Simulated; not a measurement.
# Pt4Na2, r2SCANh: a self-consistent calculation at fixed positions

Program: an electronic-structure code (development build), plane waves with its own PAW datasets. The cell is strained, with displaced atoms. It was generated, and needn't be a real material.

## Input

Lengths are in Å, energies in eV and positions fractional. Keys for the starting density, mixing and convergence are left out.

```yaml
crystal:
  lattice:
    - [0.131169, 3.681031, 3.801426]
    - [3.726188, 0.02003, 3.912565]
    - [3.651433, 3.717414, 0.094785]
  atoms:
    - { symbol: Pt, position: [0.567824, 0.43403, 0.466814] }
    - { symbol: Pt, position: [0.945124, 0.527118, 0.535391] }
    - { symbol: Pt, position: [0.533289, 0.480507, 0.976686] }
    - { symbol: Pt, position: [0.506211, 0.985984, 0.561134] }
    - { symbol: Na, position: [0.124994, 0.12679, 0.127166] }
    - { symbol: Na, position: [0.843562, 0.928718, 0.909308] }
kpoints:
  mp_grid: { grid: [3, 3, 3], shift: [0, 0, 0] }
magnetization:
  spin_polarized: false
scf:
  occupations: { method: fermi_dirac, width: 0.0651 }
hamiltonian:
  pseudopotentials: { kind: paw }
  xc: r2scanh
basis:
  ecutwfc: 500
```

## Result

The hybrid ran on the mesh above. Its free energy and density were then corrected to a 4×4×4 mesh, by adding the change that an r2SCAN run showed between the two meshes.

- Free energy: -53117.3851 eV per cell, -8852.8975 eV per atom (its zero depends on the PAW datasets)
- Valence electrons: 90
- k-points at the start of the run: 14
- Spin: not polarised

Electrons near each atom are the smooth valence density's integral over a sphere (radii in Å: Pt 1.40, Na 1.40). The spheres may overlap, only waves up to 11 Å⁻¹ are summed, and the values aren't ionic charges.

| Atom | Electrons |
|---|---|
| Pt 1 | 17.28 |
| Pt 2 | 17.60 |
| Pt 3 | 17.53 |
| Pt 4 | 17.44 |
| Na 5 | 8.50 |
| Na 6 | 8.50 |

Long-wave Fourier components of the smooth valence density, as its integral over the cell times exp(-iG·r), in electrons:

| h k l | d, Å | Re | Im |
|---|---|---|---|
| 1 1 1 | 4.372 | 18.9 | -5.51 |
| 0 1 0 | 4.339 | -14.4 | -5.92 |
| 0 0 1 | 4.227 | -14.5 | 6.03 |
| 1 0 0 | 4.170 | -17.3 | 14.6 |
| 1 1 0 | 3.805 | 1.12 | -4.26 |
| 1 0 1 | 3.689 | -1.22 | -8.81 |
| 0 1 1 | 3.619 | 1.22 | 1.83 |
| 1 2 1 | 2.698 | -12.7 | 7.90 |
| 0 1 -1 | 2.655 | 13.2 | -2.42 |
| 2 1 1 | 2.642 | -12.3 | 6.76 |
| 1 1 2 | 2.604 | -9.64 | 17.9 |
| 1 -1 0 | 2.563 | 9.06 | -9.99 |
| 1 0 -1 | 2.553 | 11.4 | -1.51 |
| 2 2 1 | 2.314 | -25.3 | 2.04 |

This state isn't known to be the ground state.
